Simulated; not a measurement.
# Ge2Au2Y2, PBE: a self-consistent calculation at fixed positions

Program: an electronic-structure code (development build), plane waves with its own PAW datasets. The cell is strained, with displaced atoms. It was generated, and needn't be a real material.

## Input

Lengths are in Å, energies in eV and positions fractional. Keys for the starting density, mixing and convergence are left out.

```yaml
crystal:
  lattice:
    - [2.184992, 3.769653, -0.01237]
    - [-2.171223, 3.761703, -3.6e-05]
    - [-0.020441, -0.011871, 7.207147]
  atoms:
    - { symbol: Ge, position: [0.338366, 0.330733, 0.832817] }
    - { symbol: Ge, position: [0.650611, 0.646899, 0.33961] }
    - { symbol: Au, position: [0.321006, 0.370871, 0.228371] }
    - { symbol: Au, position: [0.698422, 0.654838, 0.734757] }
    - { symbol: "Y", position: [0.985, 0.022174, 0.055839] }
    - { symbol: "Y", position: [0.987775, 0.017511, 0.543088] }
kpoints:
  mp_grid: { grid: [5, 5, 3], shift: [0.0, 0.0, 0.0] }
magnetization:
  spin_polarized: false
scf:
  occupations: { method: fermi_dirac }
  lower_state_search: "off"
hamiltonian:
  pseudopotentials: { kind: paw }
  xc: pbe
basis:
  ecutwfc: 420
```

## Result

- Free energy: -42590.3047 eV per cell, -7098.3841 eV per atom (its zero depends on the PAW datasets)
- Energy extrapolated to zero smearing: -42590.2873 eV per cell
- Valence electrons: 88
- k-points at the start of the run: 38
- Spin: not polarised

Electrons near each atom are the smooth valence density's integral over a sphere (radii in Å: Ge 1.40, Au 1.40, Y 1.40). The spheres may overlap, only waves up to 11 Å⁻¹ are summed, and the values aren't ionic charges.

| Atom | Electrons |
|---|---|
| Ge 1 | 13.16 |
| Ge 2 | 13.24 |
| Au 3 | 18.11 |
| Au 4 | 18.10 |
| Y 5 | 9.01 |
| Y 6 | 9.00 |

Long-wave Fourier components of the smooth valence density, as the integral over the cell of the density times exp(-iG·r), in electrons:

| h k l | d, Å | Re | Im |
|---|---|---|---|
| 0 0 1 | 7.207 | -0.01 | -0.35 |
| 1 0 0 | 3.777 | -9.32 | 1.38 |
| 1 1 0 | 3.766 | -8.61 | 0.48 |
| 0 1 0 | 3.765 | -16.1 | -1.08 |
| 0 0 2 | 3.603 | -25.8 | 5.25 |
| 1 0 -1 | 3.354 | 8.83 | -12.8 |
| 1 1 -1 | 3.342 | -6.73 | 17.7 |
| 0 1 1 | 3.341 | -4.91 | -9.26 |
| 1 0 1 | 3.336 | -8.80 | -10.1 |
| 1 1 1 | 3.333 | 4.91 | 6.88 |
| 0 1 -1 | 3.333 | 5.22 | -13.3 |
| 1 0 -2 | 2.616 | 19.3 | 12.8 |
| 1 1 -2 | 2.608 | 18.1 | 7.30 |
| 0 1 2 | 2.607 | 23.1 | -11.8 |

This state isn't known to be the ground state.
